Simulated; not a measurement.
# P2Cs2H4O8, a composed functional: a self-consistent calculation at fixed positions

Program: an electronic-structure code (development build), plane waves with its own PAW datasets. The cell is a known structure type with other elements put in, at an estimated volume, with no exact symmetry. It was generated, and needn't be a real material.

## Input

Lengths are in Å, energies in eV and positions fractional. Keys for the starting density, mixing and convergence are left out.

```yaml
crystal:
  lattice:
    - [6.26881739, 0.01131388, 4.3835083]
    - [0.00810755, 6.29305484, 0.00443114]
    - [-1.71085699, 0.00118671, 4.52227476]
  atoms:
    - { symbol: P, position: [0.242565, 0.759507, 0.273922] }
    - { symbol: P, position: [0.751831, 0.262284, 0.703551] }
    - { symbol: Cs, position: [0.252261, 0.229844, 0.782344] }
    - { symbol: Cs, position: [0.733735, 0.748921, 0.214472] }
    - { symbol: H, position: [0.418745, 0.751063, 0.771837] }
    - { symbol: H, position: [0.583473, 0.224611, 0.201869] }
    - { symbol: O, position: [0.403079, 0.750651, 0.995227] }
    - { symbol: O, position: [0.594688, 0.246801, 0.02817] }
    - { symbol: O, position: [0.335852, 0.743343, 0.536021] }
    - { symbol: O, position: [0.663147, 0.251894, 0.465291] }
    - { symbol: H, position: [0.99502, 0.490699, 0.477965] }
    - { symbol: H, position: [0.005968, 0.001643, 0.506755] }
    - { symbol: O, position: [0.135622, 0.535844, 0.27296] }
    - { symbol: O, position: [0.872774, 0.057741, 0.698889] }
    - { symbol: O, position: [0.859874, 0.457167, 0.739952] }
    - { symbol: O, position: [0.129839, 0.951646, 0.296295] }
kpoints:
  mp_grid: { grid: [3, 3, 4], shift: [0.0, 0.5, 0.5] }
magnetization:
  spin_polarized: false
scf:
  occupations: { method: fermi_dirac }
  lower_state_search: "off"
hamiltonian:
  pseudopotentials: { kind: paw }
  xc: { exchange: { rpbe: 0.57, b88: 0.43 }, correlation: lyp }
basis:
  ecutwfc: 420
```

## Result

- Free energy: -17509.5596 eV per cell, -1094.3475 eV per atom (its zero depends on the PAW datasets)
- Energy extrapolated to zero smearing: -17509.5596 eV per cell
- Valence electrons: 80
- k-points at the start of the run: 18
- Spin: not polarised

Electrons near each atom are the smooth valence density's integral over a sphere (radii in Å: P 1.39, Cs 1.40, H 0.66, O 0.95). The spheres may overlap, only waves up to 11 Å⁻¹ are summed, and the values aren't ionic charges.

| Atom | Electrons |
|---|---|
| P 1 | 9.11 |
| P 2 | 9.20 |
| Cs 3 | 6.71 |
| Cs 4 | 6.71 |
| H 5 | 0.86 |
| H 6 | 1.49 |
| O 7 | 5.98 |
| O 8 | 6.07 |
| O 9 | 5.84 |
| O 10 | 5.95 |
| H 11 | 0.59 |
| H 12 | 0.73 |
| O 13 | 5.81 |
| O 14 | 5.91 |
| O 15 | 5.91 |
| O 16 | 6.01 |

Long-wave Fourier components of the smooth valence density, as its integral over the cell times exp(-iG·r), in electrons:

| h k l | d, Å | Re | Im |
|---|---|---|---|
| 1 0 0 | 7.414 | -0.46 | -0.05 |
| 0 1 0 | 6.293 | 0.38 | -0.60 |
| 1 1 0 | 4.805 | 15.8 | -1.79 |
| 1 -1 0 | 4.791 | -15.4 | -0.40 |
| 0 0 1 | 4.686 | -4.22 | -0.84 |
| 1 0 1 | 4.492 | -15.3 | 0.86 |
| 0 1 -1 | 3.759 | -15.4 | 0.25 |
| 0 1 1 | 3.758 | 12.7 | 0.58 |
| 2 0 0 | 3.707 | -14.3 | -0.89 |
| 1 1 1 | 3.659 | -0.21 | -0.21 |
| 1 -1 1 | 3.654 | -0.28 | -0.18 |
| 1 0 -1 | 3.583 | 0.09 | -0.85 |
| 2 0 1 | 3.334 | -16.7 | -0.37 |
| 2 1 0 | 3.198 | -10.8 | -0.43 |

This state isn't known to be the ground state.
